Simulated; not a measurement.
# C3SH4, LDA: a self-consistent calculation at fixed positions

Program: an electronic-structure code (development build), plane waves with its own PAW datasets. The system is an isolated atom, molecule or cluster in a periodic box.

## Input

Lengths are in Å, energies in eV and positions fractional. Keys for the starting density, mixing and convergence are left out.

```yaml
crystal:
  lattice:
    - [10.74305, 0.0, 0.0]
    - [0.0, 10.483697, 0.0]
    - [0.0, 0.0, 10.563918]
  atoms:
    - { symbol: C, position: [0.421177565, 0.521616936, 0.434756705] }
    - { symbol: S, position: [0.414341541, 0.35045083, 0.443114076] }
    - { symbol: C, position: [0.519622547, 0.576492634, 0.523675317] }
    - { symbol: C, position: [0.594142786, 0.616342922, 0.594309524] }
    - { symbol: H, position: [0.334163814, 0.560548026, 0.463452932] }
    - { symbol: H, position: [0.442744548, 0.550416363, 0.339830206] }
    - { symbol: H, position: [0.413126391, 0.342430587, 0.572540467] }
    - { symbol: H, position: [0.665836186, 0.657569413, 0.660169794] }
kpoints:
  mp_grid: { grid: [1, 1, 1], shift: [0.0, 0.0, 0.0] }
magnetization:
  spin_polarized: false
scf:
  occupations: { method: fixed }
  lower_state_search: "off"
hamiltonian:
  pseudopotentials: { kind: paw }
  xc: lda
basis:
  ecutwfc: 420
```

## Result

- Free energy: -1657.5650 eV per cell, -207.1956 eV per atom (its zero depends on the PAW datasets)
- Valence electrons: 22
- k-points at the start of the run: 1
- Spin: not polarised

Electrons near each atom are the smooth valence density's integral over a sphere (radii in Å: C 1.06, S 1.32, H 0.66). The spheres may overlap, only waves up to 11 Å⁻¹ are summed, and the values aren't ionic charges.

| Atom | Electrons |
|---|---|
| C 1 | 4.55 |
| S 2 | 5.63 |
| C 3 | 4.60 |
| C 4 | 4.54 |
| H 5 | 0.89 |
| H 6 | 0.87 |
| H 7 | 0.72 |
| H 8 | 0.77 |

Long-wave Fourier components of the smooth valence density, as its integral over the cell times exp(-iG·r), in electrons:

| h k l | d, Å | Re | Im |
|---|---|---|---|
| 1 0 0 | 10.743 | -17.9 | -2.87 |
| 0 0 1 | 10.564 | -18.6 | -0.63 |
| 0 1 0 | 10.484 | -16.1 | 0.86 |
| 1 0 1 | 7.532 | 11.5 | 3.51 |
| 1 0 -1 | 7.532 | 18.9 | 2.16 |
| 1 1 0 | 7.503 | 9.09 | 1.47 |
| 1 -1 0 | 7.503 | 17.4 | 2.89 |
| 0 1 1 | 7.441 | 10.8 | 0.40 |
| 0 1 -1 | 7.441 | 16.7 | -1.12 |
| 1 1 1 | 6.117 | -3.06 | -3.28 |
| 1 1 -1 | 6.117 | -12.8 | -0.16 |
| 1 -1 1 | 6.117 | -14.2 | -2.31 |
| 1 -1 -1 | 6.117 | -15.1 | -2.61 |
| 2 0 0 | 5.372 | 8.80 | 4.04 |

This state isn't known to be the ground state.
